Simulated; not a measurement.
# O2Au2Te2, Hartree-Fock: a self-consistent calculation at fixed positions

Program: an electronic-structure code (development build), plane waves with its own PAW datasets. The cell is a known structure type with other elements put in, at an estimated volume. It was generated, and needn't be a real material.

## Input

Lengths are in Å, energies in eV and positions fractional. Keys for the starting density, mixing and convergence are left out.

```yaml
crystal:
  lattice:
    - [5.301314, 0.0, 0.0]
    - [0.0, 4.546788, 0.0]
    - [0.0, 0.0, 6.121562]
  atoms:
    - { symbol: O, position: [0.25, 0.5, 0.7107] }
    - { symbol: O, position: [0.75, 0.5, 0.2893] }
    - { symbol: Au, position: [0.0, 0.0, 0.0] }
    - { symbol: Au, position: [0.5, 0.0, 0.0] }
    - { symbol: Te, position: [0.25, 0.0, 0.2907] }
    - { symbol: Te, position: [0.75, 0.0, 0.7093] }
kpoints:
  mp_grid: { grid: [2, 3, 2], shift: [0, 0, 0] }
magnetization:
  spin_polarized: false
scf:
  occupations: { method: fermi_dirac }
hamiltonian:
  pseudopotentials: { kind: paw }
  xc: hf
basis:
  ecutwfc: 420
```

## Result

The hybrid ran on the mesh above. Its free energy and density were then corrected to a 4×4×3 mesh, by adding the change that a PBE run showed between the two meshes.

- Free energy: -40968.7682 eV per cell, -6828.1280 eV per atom (its zero depends on the PAW datasets)
- Valence electrons: 82
- k-points at the start of the run: 8
- Spin: not polarised

Electrons near each atom are the smooth valence density's integral over a sphere (radii in Å: O 0.95, Au 1.40, Te 1.40). The spheres may overlap, only waves up to 11 Å⁻¹ are summed, and the values aren't ionic charges.

| Atom | Electrons |
|---|---|
| O 1 | 5.12 |
| O 2 | 5.12 |
| Au 3 | 18.59 |
| Au 4 | 18.59 |
| Te 5 | 14.69 |
| Te 6 | 14.69 |

Long-wave Fourier components of the smooth valence density, as its integral over the cell times exp(-iG·r), in electrons:

| h k l | d, Å | Re | Im |
|---|---|---|---|
| 0 0 1 | 6.122 | 23.7 | 0.00 |
| 0 1 0 | 4.547 | 44.3 | 0.00 |
| 1 0 1 | 4.008 | -12.6 | 0.00 |
| 1 0 -1 | 4.008 | 12.6 | 0.00 |
| 0 1 1 | 3.650 | 24.0 | 0.00 |
| 0 1 -1 | 3.650 | 24.0 | 0.00 |
| 0 0 2 | 3.061 | 0.02 | 0.00 |
| 1 1 1 | 3.006 | -26.5 | 0.00 |
| 1 1 -1 | 3.006 | 26.5 | 0.00 |
| 1 -1 1 | 3.006 | -26.5 | 0.00 |
| 1 -1 -1 | 3.006 | 26.5 | 0.00 |
| 1 0 2 | 2.651 | 4.48 | 0.00 |
| 1 0 -2 | 2.651 | -4.48 | 0.00 |
| 2 0 0 | 2.651 | -3.08 | 0.00 |

This state isn't known to be the ground state.
